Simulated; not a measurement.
# Mn2I4Zn4Ag2Pt2, r2SCAN: a self-consistent calculation at fixed positions

Program: an electronic-structure code (development build), plane waves with its own PAW datasets. The cell is a stack of two films. It was generated, and needn't be a real material.

## Input

Lengths are in Å, energies in eV and positions fractional. Keys for the starting density, mixing and convergence are left out.

```yaml
crystal:
  lattice:
    - [4.133609, 0.056811, -0.059393]
    - [-2.017604, 3.696701, -1.8e-05]
    - [-0.297916, -0.172107, 22.034856]
  atoms:
    - { symbol: Mn, position: [0.449303, 0.531692, 0.267273] }
    - { symbol: Mn, position: [0.472575, 0.522544, 0.567388] }
    - { symbol: I, position: [0.797104, 0.193819, 0.039937] }
    - { symbol: I, position: [0.801393, 0.191358, 0.336917] }
    - { symbol: I, position: [0.136283, 0.85938, 0.186581] }
    - { symbol: I, position: [0.13797, 0.867778, 0.491898] }
    - { symbol: Zn, position: [0.278619, 0.770733, 0.730518] }
    - { symbol: Zn, position: [0.95523, 0.132707, 0.908714] }
    - { symbol: Zn, position: [0.914335, 0.112566, 0.64518] }
    - { symbol: Zn, position: [0.588803, 0.446315, 0.818835] }
    - { symbol: Ag, position: [0.617242, 0.492024, 0.685502] }
    - { symbol: Ag, position: [0.270453, 0.784424, 0.867655] }
    - { symbol: Pt, position: [0.949449, 0.14199, 0.777127] }
    - { symbol: Pt, position: [0.604473, 0.467745, 0.953821] }
kpoints:
  mp_grid: { grid: [5, 5, 1], shift: [0.0, 0.0, 0.5] }
magnetization:
  spin_polarized: false
scf:
  occupations: { method: fermi_dirac }
  lower_state_search: "off"
hamiltonian:
  pseudopotentials: { kind: paw }
  xc: r2scan
basis:
  ecutwfc: 500
```

## Result

- Free energy: -91500.8492 eV per cell, -6535.7749 eV per atom (its zero depends on the PAW datasets)
- Energy extrapolated to zero smearing: -91500.6286 eV per cell
- Valence electrons: 220
- k-points at the start of the run: 13
- Spin: not polarised

Electrons near each atom are the smooth valence density's integral over a sphere (radii in Å: Mn 1.40, I 1.40, Zn 1.40, Ag 1.40, Pt 1.40). The spheres may overlap, only waves up to 11 Å⁻¹ are summed, and the values aren't ionic charges.

| Atom | Electrons |
|---|---|
| Mn 1 | 13.88 |
| Mn 2 | 13.91 |
| I 3 | 15.10 |
| I 4 | 15.07 |
| I 5 | 15.04 |
| I 6 | 15.03 |
| Zn 7 | 11.41 |
| Zn 8 | 11.40 |
| Zn 9 | 11.23 |
| Zn 10 | 11.45 |
| Ag 11 | 18.30 |
| Ag 12 | 18.22 |
| Pt 13 | 17.07 |
| Pt 14 | 16.98 |

Long-wave Fourier components of the smooth valence density, as its integral over the cell times exp(-iG·r), in electrons:

| h k l | d, Å | Re | Im |
|---|---|---|---|
| 0 0 1 | 22.026 | 13.7 | 48.8 |
| 0 0 2 | 11.013 | -26.1 | 14.5 |
| 0 0 3 | 7.342 | 4.26 | 22.9 |
| 0 0 4 | 5.507 | 15.7 | 0.35 |
| 0 0 5 | 4.405 | -17.0 | 0.31 |
| 0 1 0 | 3.724 | -8.98 | -6.43 |
| 0 1 -1 | 3.681 | 1.16 | -1.06 |
| 0 0 6 | 3.671 | 18.0 | -14.3 |
| 0 1 1 | 3.663 | 3.86 | -20.5 |
| 1 0 0 | 3.654 | -2.86 | 9.16 |
| 1 0 -1 | 3.624 | 7.26 | 14.8 |
| 1 0 1 | 3.587 | -1.00 | 4.85 |
| 1 -1 0 | 3.573 | 11.2 | 1.91 |
| 0 1 -2 | 3.544 | -1.35 | -9.69 |

This state isn't known to be the ground state.
